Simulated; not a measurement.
# Cs4Sn2As4, a composed functional: a self-consistent calculation at fixed positions

Program: an electronic-structure code (development build), plane waves with its own PAW datasets. The cell matches entry 1008524 of the Crystallography Open Database, at 1.003 times its volume per atom.

## Input

Lengths are in Å, energies in eV and positions fractional. Keys for the starting density, mixing and convergence are left out.

```yaml
crystal:
  lattice:
    - [0.0, 0.0, 6.960903]
    - [7.33683, -3.870895, 3.480452]
    - [7.33683, 3.870895, -3.480452]
  atoms:
    - { symbol: Cs, position: [0.34, 0.0129, 0.6929] }
    - { symbol: Cs, position: [0.66, 0.9871, 0.3071] }
    - { symbol: Cs, position: [0.16, 0.6929, 0.0129] }
    - { symbol: Cs, position: [0.84, 0.3071, 0.9871] }
    - { symbol: Sn, position: [0.25, 0.5, 0.5] }
    - { symbol: Sn, position: [0.75, 0.5, 0.5] }
    - { symbol: As, position: [0.3252, 0.773, 0.4234] }
    - { symbol: As, position: [0.6748, 0.227, 0.5766] }
    - { symbol: As, position: [0.1748, 0.4234, 0.773] }
    - { symbol: As, position: [0.8252, 0.5766, 0.227] }
kpoints:
  mp_grid: { grid: [2, 2, 2], shift: [0, 0, 0] }
magnetization:
  spin_polarized: false
scf:
  occupations: { method: fermi_dirac }
hamiltonian:
  pseudopotentials: { kind: paw }
  xc: { preset: r2scan0, exx: 0.121 }
basis:
  ecutwfc: 500
```

## Result

The hybrid ran on the mesh above. Its free energy and density were then corrected to a 4×3×3 mesh, by adding the change that an r2SCAN run showed between the two meshes.

- Free energy: -54283.9529 eV per cell, -5428.3953 eV per atom (its zero depends on the PAW datasets)
- Valence electrons: 124
- k-points at the start of the run: 5
- Spin: not polarised

Electrons near each atom are the smooth valence density's integral over a sphere (radii in Å: Cs 1.40, Sn 1.40, As 1.40). The spheres may overlap, only waves up to 11 Å⁻¹ are summed, and the values aren't ionic charges.

| Atom | Electrons |
|---|---|
| Cs 1 | 6.69 |
| Cs 2 | 6.69 |
| Cs 3 | 6.69 |
| Cs 4 | 6.69 |
| Sn 5 | 12.30 |
| Sn 6 | 12.30 |
| As 7 | 14.07 |
| As 8 | 14.07 |
| As 9 | 14.07 |
| As 10 | 14.07 |

Long-wave Fourier components of the smooth valence density, as its integral over the cell times exp(-iG·r), in electrons:

| h k l | d, Å | Re | Im |
|---|---|---|---|
| 0 1 1 | 7.337 | 35.7 | 0.00 |
| 0 0 1 | 6.847 | -36.2 | 0.00 |
| 0 1 0 | 6.847 | -36.2 | 0.00 |
| 1 0 -2 | 4.229 | -25.0 | 0.00 |
| 1 1 1 | 4.229 | -25.0 | 0.00 |
| 1 2 0 | 4.229 | 25.0 | 0.00 |
| 1 -1 -1 | 4.229 | 25.0 | 0.00 |
| 0 1 2 | 4.135 | -23.5 | 0.00 |
| 0 2 1 | 4.135 | -23.5 | 0.00 |
| 0 1 -1 | 3.871 | -15.5 | 0.00 |
| 0 2 2 | 3.668 | -30.9 | 0.00 |
| 2 1 -1 | 3.481 | 42.2 | 0.00 |
| 0 0 2 | 3.424 | 11.0 | 0.00 |
| 0 2 0 | 3.424 | 11.0 | 0.00 |

This state isn't known to be the ground state.
